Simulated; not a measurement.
# Ge8Ba4Al7Ni, PBE: a self-consistent calculation at fixed positions

Program: an electronic-structure code (development build), plane waves with its own PAW datasets. The cell is a crystal's, with a point defect. It was generated, and needn't be a real material.

## Input

Lengths are in Å, energies in eV and positions fractional. Keys for the starting density, mixing and convergence are left out.

```yaml
crystal:
  lattice:
    - [-0.108461, 8.47759, 0.030571]
    - [8.482801, -0.108461, -0.307319]
    - [2.340562, 2.067714, -6.930947]
  atoms:
    - { symbol: Ge, position: [0.195488, 0.179256, 0.27089] }
    - { symbol: Ge, position: [0.179132, 0.701063, 0.266707] }
    - { symbol: Ge, position: [0.684718, 0.173431, 0.277217] }
    - { symbol: Ge, position: [0.684533, 0.66695, 0.278864] }
    - { symbol: Ge, position: [0.316393, 0.307862, 0.717455] }
    - { symbol: Ge, position: [0.324414, 0.810873, 0.730362] }
    - { symbol: Ge, position: [0.824911, 0.320106, 0.73099] }
    - { symbol: Ge, position: [0.823205, 0.819156, 0.720708] }
    - { symbol: Ba, position: [0.98843, 0.001469, 0.99276] }
    - { symbol: Ba, position: [0.986965, 0.480725, 0.005136] }
    - { symbol: Ba, position: [0.483757, 0.993234, 0.993174] }
    - { symbol: Ba, position: [0.503118, 0.505699, 0.996487] }
    - { symbol: Al, position: [0.373704, 0.136164, 0.502863] }
    - { symbol: Al, position: [0.378481, 0.643852, 0.480262] }
    - { symbol: Al, position: [0.882079, 0.141629, 0.488334] }
    - { symbol: Ni, position: [0.871501, 0.628698, 0.503204], spin: 2.0 }
    - { symbol: Al, position: [0.116584, 0.365755, 0.520617] }
    - { symbol: Al, position: [0.122342, 0.86729, 0.486929] }
    - { symbol: Al, position: [0.601814, 0.3776, 0.50569] }
    - { symbol: Al, position: [0.625415, 0.879742, 0.50749] }
kpoints:
  mp_grid: { grid: [3, 3, 3], shift: [0.0, 0.5, 0.5] }
magnetization:
  spin_polarized: true
scf:
  occupations: { method: fermi_dirac }
hamiltonian:
  pseudopotentials: { kind: paw }
  xc: pbe
basis:
  ecutwfc: 420
```

## Result

- Free energy: -67767.0582 eV per cell, -3388.3529 eV per atom (its zero depends on the PAW datasets)
- Energy extrapolated to zero smearing: -67766.9321 eV per cell
- Valence electrons: 191
- k-points at the start of the run: 14
- Spin: collinear, with every site's spin moment under 0.01 μB

Electrons near each atom are the smooth valence density's integral over a sphere (radii in Å: Ge 1.40, Ba 1.40, Al 1.40, Ni 1.38). The spheres may overlap, only waves up to 11 Å⁻¹ are summed, and the values aren't ionic charges.

| Atom | Electrons |
|---|---|
| Ge 1 | 13.01 |
| Ge 2 | 12.98 |
| Ge 3 | 13.05 |
| Ge 4 | 13.00 |
| Ge 5 | 13.14 |
| Ge 6 | 12.99 |
| Ge 7 | 12.96 |
| Ge 8 | 12.98 |
| Ba 9 | 7.34 |
| Ba 10 | 7.35 |
| Ba 11 | 7.37 |
| Ba 12 | 7.35 |
| Al 13 | 2.14 |
| Al 14 | 2.06 |
| Al 15 | 2.06 |
| Ni 16 | 17.40 |
| Al 17 | 2.07 |
| Al 18 | 2.09 |
| Al 19 | 2.10 |
| Al 20 | 2.10 |

Long-wave Fourier components of the smooth valence density, as its integral over the cell times exp(-iG·r), in electrons:

| h k l | d, Å | Re | Im |
|---|---|---|---|
| 1 0 0 | 8.110 | 10.3 | 10.8 |
| 0 1 0 | 7.928 | -8.83 | 10.6 |
| 0 0 1 | 6.848 | -16.8 | 0.74 |
| 0 1 1 | 6.443 | 10.6 | -11.2 |
| 1 0 1 | 6.194 | -9.88 | -10.3 |
| 1 -1 0 | 6.066 | 0.86 | -17.1 |
| 1 1 1 | 5.524 | 16.6 | -5.06 |
| 1 1 0 | 5.341 | -14.5 | -3.81 |
| 1 -1 -1 | 4.672 | 0.51 | 15.1 |
| 1 0 -1 | 4.613 | -8.84 | -11.5 |
| 0 1 -1 | 4.455 | 9.37 | -9.56 |
| 1 -1 1 | 4.420 | -6.20 | 15.4 |
| 0 2 1 | 4.128 | -34.7 | 13.4 |
| 2 0 0 | 4.055 | -38.2 | 19.8 |

This state isn't known to be the ground state.
